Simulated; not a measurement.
# K3MgNb2O9, r2SCAN: a self-consistent calculation at fixed positions

Program: an electronic-structure code (development build), plane waves with its own PAW datasets. The cell is a known structure type with other elements put in, then strained and with its atoms displaced. It was generated, and needn't be a real material.

## Input

Lengths are in Å, energies in eV and positions fractional. Keys for the starting density, mixing and convergence are left out.

```yaml
crystal:
  lattice:
    - [5.759197, 0.000239, 0.056457]
    - [-2.879391, 4.951489, 0.067336]
    - [0.069284, 0.13542, 7.147709]
  atoms:
    - { symbol: K, position: [0.343097, 0.684087, 0.68583] }
    - { symbol: K, position: [0.649332, 0.330215, 0.318759] }
    - { symbol: K, position: [0.996006, 0.028932, 0.999788] }
    - { symbol: Mg, position: [0.008784, 0.995463, 0.517478] }
    - { symbol: Nb, position: [0.32326, 0.657221, 0.155617] }
    - { symbol: Nb, position: [0.662957, 0.355614, 0.834061] }
    - { symbol: O, position: [0.539211, 0.987184, 0.995026] }
    - { symbol: O, position: [0.980248, 0.521115, 0.02254] }
    - { symbol: O, position: [0.507104, 0.521682, 0.969961] }
    - { symbol: O, position: [0.173917, 0.360846, 0.316874] }
    - { symbol: O, position: [0.691076, 0.83914, 0.341653] }
    - { symbol: O, position: [0.174994, 0.83437, 0.351926] }
    - { symbol: O, position: [0.337531, 0.211739, 0.683729] }
    - { symbol: O, position: [0.823979, 0.701964, 0.668187] }
    - { symbol: O, position: [0.793088, 0.190499, 0.68741] }
kpoints:
  mp_grid: { grid: [4, 4, 3], shift: [0.0, 0.0, 0.0] }
magnetization:
  spin_polarized: false
scf:
  occupations: { method: gaussian, width: 0.011 }
  lower_state_search: "off"
hamiltonian:
  pseudopotentials: { kind: paw }
  xc: r2scan
basis:
  ecutwfc: 500
```

## Result

- Free energy: -20805.6086 eV per cell, -1387.0406 eV per atom (its zero depends on the PAW datasets)
- Energy extrapolated to zero smearing: -20805.6079 eV per cell
- Valence electrons: 117
- k-points at the start of the run: 26
- Spin: not polarised

Electrons near each atom are the smooth valence density's integral over a sphere (radii in Å: K 1.40, Mg 1.40, Nb 1.40, O 0.95). The spheres may overlap, only waves up to 11 Å⁻¹ are summed, and the values aren't ionic charges.

| Atom | Electrons |
|---|---|
| K 1 | 7.91 |
| K 2 | 7.89 |
| K 3 | 7.92 |
| Mg 4 | 9.94 |
| Nb 5 | 11.83 |
| Nb 6 | 12.19 |
| O 7 | 5.71 |
| O 8 | 5.72 |
| O 9 | 5.81 |
| O 10 | 5.70 |
| O 11 | 5.47 |
| O 12 | 5.54 |
| O 13 | 5.64 |
| O 14 | 5.65 |
| O 15 | 5.71 |

Long-wave Fourier components of the smooth valence density, as its integral over the cell times exp(-iG·r), in electrons:

| h k l | d, Å | Re | Im |
|---|---|---|---|
| 0 0 1 | 7.143 | 5.02 | 2.87 |
| 1 -1 0 | 4.978 | 1.10 | 0.87 |
| 1 0 0 | 4.976 | -3.14 | 2.26 |
| 0 1 0 | 4.949 | -3.68 | 1.58 |
| 1 0 1 | 4.154 | -21.8 | -1.57 |
| 0 1 1 | 4.143 | -2.12 | -0.15 |
| 1 -1 -1 | 4.089 | -21.3 | 0.47 |
| 1 -1 1 | 4.080 | 0.14 | 6.94 |
| 1 0 -1 | 4.016 | 1.60 | 4.88 |
| 0 1 -1 | 3.997 | -21.4 | -1.70 |
| 0 0 2 | 3.571 | -3.11 | 0.38 |
| 1 0 2 | 2.952 | 2.91 | -3.22 |
| 0 1 2 | 2.950 | 22.3 | 3.51 |
| 1 -1 -2 | 2.905 | -0.02 | -0.52 |

This state isn't known to be the ground state.
